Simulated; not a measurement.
# NVCa3, PBE: a self-consistent calculation at fixed positions

Program: an electronic-structure code (development build), plane waves with its own PAW datasets. The cell is a known structure type with other elements put in, at an estimated volume. It was generated, and needn't be a real material.

## Input

Lengths are in Å, energies in eV and positions fractional. Keys for the starting density, mixing and convergence are left out.

```yaml
crystal:
  lattice:
    - [4.693231, 0.0, 0.0]
    - [0.0, 4.693231, 0.0]
    - [0.0, 0.0, 4.693231]
  atoms:
    - { symbol: "N", position: [0.5, 0.5, 0.5] }
    - { symbol: V, position: [0.0, 0.0, 0.0] }
    - { symbol: Ca, position: [0.0, 0.5, 0.5] }
    - { symbol: Ca, position: [0.5, 0.0, 0.5] }
    - { symbol: Ca, position: [0.5, 0.5, 0.0] }
kpoints:
  mp_grid: { grid: [4, 4, 4], shift: [0.5, 0.5, 0.5] }
magnetization:
  spin_polarized: false
scf:
  occupations: { method: cold, width: 0.0382 }
  lower_state_search: "off"
hamiltonian:
  pseudopotentials: { kind: paw }
  xc: pbe
basis:
  ecutwfc: 420
```

## Result

- Free energy: -8745.0603 eV per cell, -1749.0121 eV per atom (its zero depends on the PAW datasets)
- Energy extrapolated to zero smearing: -8745.0588 eV per cell
- Valence electrons: 48
- k-points at the start of the run: 4
- Spin: not polarised

Electrons near each atom are the smooth valence density's integral over a sphere (radii in Å: N 1.02, V 1.40, Ca 1.40). The spheres may overlap, only waves up to 11 Å⁻¹ are summed, and the values aren't ionic charges.

| Atom | Electrons |
|---|---|
| N 1 | 4.82 |
| V 2 | 11.77 |
| Ca 3 | 8.69 |
| Ca 4 | 8.69 |
| Ca 5 | 8.69 |

Long-wave Fourier components of the smooth valence density, as its integral over the cell times exp(-iG·r), in electrons:

| h k l | d, Å | Re | Im |
|---|---|---|---|
| 0 0 1 | 4.693 | -1.49 | 0.00 |
| 0 1 0 | 4.693 | -1.49 | 0.00 |
| 1 0 0 | 4.693 | -1.49 | 0.00 |
| 0 1 1 | 3.319 | 6.61 | 0.00 |
| 0 1 -1 | 3.319 | 6.61 | 0.00 |
| 1 0 1 | 3.319 | 6.61 | 0.00 |
| 1 0 -1 | 3.319 | 6.61 | 0.00 |
| 1 1 0 | 3.319 | 6.61 | 0.00 |
| 1 -1 0 | 3.319 | 6.61 | 0.00 |
| 1 1 1 | 2.710 | 19.9 | 0.00 |
| 1 1 -1 | 2.710 | 19.9 | 0.00 |
| 1 -1 1 | 2.710 | 19.9 | 0.00 |
| 1 -1 -1 | 2.710 | 19.9 | 0.00 |
| 0 0 2 | 2.347 | 23.0 | 0.00 |

This state isn't known to be the ground state.
